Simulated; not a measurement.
# Sr3As3Na3, PBE: a self-consistent calculation at fixed positions

Program: an electronic-structure code (development build), plane waves with its own PAW datasets. The cell is disordered. It was generated, and needn't be a real material.

## Input

Lengths are in Å, energies in eV and positions fractional. Keys for the starting density, mixing and convergence are left out.

```yaml
crystal:
  lattice:
    - [6.471363, -1.628457, -0.628516]
    - [4.619778, 4.96582, 0.008395]
    - [0.756695, 0.447997, 6.287449]
  atoms:
    - { symbol: Sr, position: [0.605537, 0.626044, 0.859354] }
    - { symbol: Sr, position: [0.088667, 0.586269, 0.096582] }
    - { symbol: Sr, position: [0.64436, 0.155653, 0.175325] }
    - { symbol: As, position: [0.351427, 0.020088, 0.466617] }
    - { symbol: As, position: [0.756482, 0.71344, 0.433607] }
    - { symbol: As, position: [0.919415, 0.293082, 0.428289] }
    - { symbol: Na, position: [0.189538, 0.623046, 0.591387] }
    - { symbol: Na, position: [0.741224, 0.033857, 0.692558] }
    - { symbol: Na, position: [0.136999, 0.178563, 0.838901] }
kpoints:
  mp_grid: { grid: [3, 3, 3], shift: [0.5, 0.5, 0.0] }
magnetization:
  spin_polarized: false
scf:
  occupations: { method: methfessel_paxton, width: 0.0922 }
  lower_state_search: "off"
hamiltonian:
  pseudopotentials: { kind: paw }
  xc: pbe
basis:
  ecutwfc: 420
```

## Result

- Free energy: -29660.4911 eV per cell, -3295.6101 eV per atom (its zero depends on the PAW datasets)
- Energy extrapolated to zero smearing: -29660.4915 eV per cell
- Valence electrons: 102
- k-points at the start of the run: 14
- Spin: not polarised

Electrons near each atom are the smooth valence density's integral over a sphere (radii in Å: Sr 1.40, As 1.40, Na 1.40). The spheres may overlap, only waves up to 11 Å⁻¹ are summed, and the values aren't ionic charges.

| Atom | Electrons |
|---|---|
| Sr 1 | 8.10 |
| Sr 2 | 8.11 |
| Sr 3 | 8.14 |
| As 4 | 14.04 |
| As 5 | 14.20 |
| As 6 | 14.06 |
| Na 7 | 8.33 |
| Na 8 | 8.41 |
| Na 9 | 8.37 |

Long-wave Fourier components of the smooth valence density, as the integral over the cell of the density times exp(-iG·r), in electrons:

| h k l | d, Å | Re | Im |
|---|---|---|---|
| 0 0 1 | 6.277 | -28.0 | -0.64 |
| 0 1 0 | 5.884 | 4.63 | -1.83 |
| 1 0 0 | 5.868 | 7.76 | 10.4 |
| 1 1 0 | 5.780 | -18.4 | -10.5 |
| 0 1 1 | 4.655 | -11.9 | 0.14 |
| 1 0 -1 | 4.440 | -9.79 | -3.03 |
| 1 1 1 | 4.433 | 12.3 | 19.0 |
| 1 0 1 | 4.148 | 3.57 | -6.16 |
| 1 1 -1 | 4.091 | 10.4 | 6.47 |
| 0 1 -1 | 4.003 | -5.65 | -6.24 |
| 1 -1 0 | 3.411 | -9.23 | 6.95 |
| 1 2 0 | 3.360 | -17.8 | -12.7 |
| 2 1 0 | 3.351 | -1.36 | -1.67 |
| 1 -1 -1 | 3.171 | 18.3 | -10.2 |

This state isn't known to be the ground state.
